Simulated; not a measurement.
# Mg4O4, r2SCAN: a self-consistent calculation at fixed positions

Program: an electronic-structure code (development build), plane waves with its own PAW datasets. The cell is strained, with displaced atoms. It was generated, and needn't be a real material.

## Input

Lengths are in Å, energies in eV and positions fractional. Keys for the starting density, mixing and convergence are left out.

```yaml
crystal:
  lattice:
    - [0.059407, -0.02217, 4.235807]
    - [4.191976, 0.028824, 0.059407]
    - [2.154516, 4.212624, 2.125437]
  atoms:
    - { symbol: Mg, position: [0.980571, 0.97239, 0.029865] }
    - { symbol: Mg, position: [0.534715, 0.457307, 0.991207] }
    - { symbol: Mg, position: [0.727891, 0.273287, 0.542647] }
    - { symbol: Mg, position: [0.217305, 0.696318, 0.551658] }
    - { symbol: O, position: [0.226449, 0.237634, 0.55823] }
    - { symbol: O, position: [0.727402, 0.820235, 0.451023] }
    - { symbol: O, position: [0.479903, 0.943192, 0.005276] }
    - { symbol: O, position: [0.033206, 0.542039, 0.980055] }
kpoints:
  mp_grid: { grid: [5, 5, 4], shift: [0.0, 0.0, 0.5] }
magnetization:
  spin_polarized: false
scf:
  occupations: { method: methfessel_paxton, width: 0.0167 }
  lower_state_search: "off"
hamiltonian:
  pseudopotentials: { kind: paw }
  xc: r2scan
basis:
  ecutwfc: 500
```

## Result

- Free energy: -9990.5579 eV per cell, -1248.8197 eV per atom (its zero depends on the PAW datasets)
- Energy extrapolated to zero smearing: -9990.5579 eV per cell
- Valence electrons: 64
- k-points at the start of the run: 50
- Spin: not polarised

Electrons near each atom are the smooth valence density's integral over a sphere (radii in Å: Mg 1.40, O 0.95). The spheres may overlap, only waves up to 11 Å⁻¹ are summed, and the values aren't ionic charges.

| Atom | Electrons |
|---|---|
| Mg 1 | 10.44 |
| Mg 2 | 9.44 |
| Mg 3 | 9.68 |
| Mg 4 | 10.18 |
| O 5 | 5.83 |
| O 6 | 5.84 |
| O 7 | 5.82 |
| O 8 | 5.86 |

Long-wave Fourier components of the smooth valence density, as its integral over the cell times exp(-iG·r), in electrons:

| h k l | d, Å | Re | Im |
|---|---|---|---|
| 0 0 1 | 4.209 | 1.13 | 4.47 |
| 1 0 0 | 3.799 | 0.66 | 0.95 |
| 0 1 1 | 3.772 | 4.27 | -1.00 |
| 1 0 1 | 3.766 | 3.49 | 0.25 |
| 0 1 0 | 3.731 | -1.02 | 1.65 |
| 1 1 1 | 3.022 | 1.03 | 0.85 |
| 1 -1 0 | 2.937 | -1.11 | -1.04 |
| 1 1 2 | 2.457 | 10.2 | -3.59 |
| 1 1 0 | 2.452 | 10.1 | 5.80 |
| 1 -1 -1 | 2.428 | 8.75 | 0.51 |
| 1 -1 1 | 2.389 | 10.6 | -8.55 |
| 1 0 -1 | 2.351 | -3.40 | 1.05 |
| 0 1 2 | 2.347 | -4.90 | -0.68 |
| 1 0 2 | 2.327 | -5.05 | -1.23 |

This state isn't known to be the ground state.
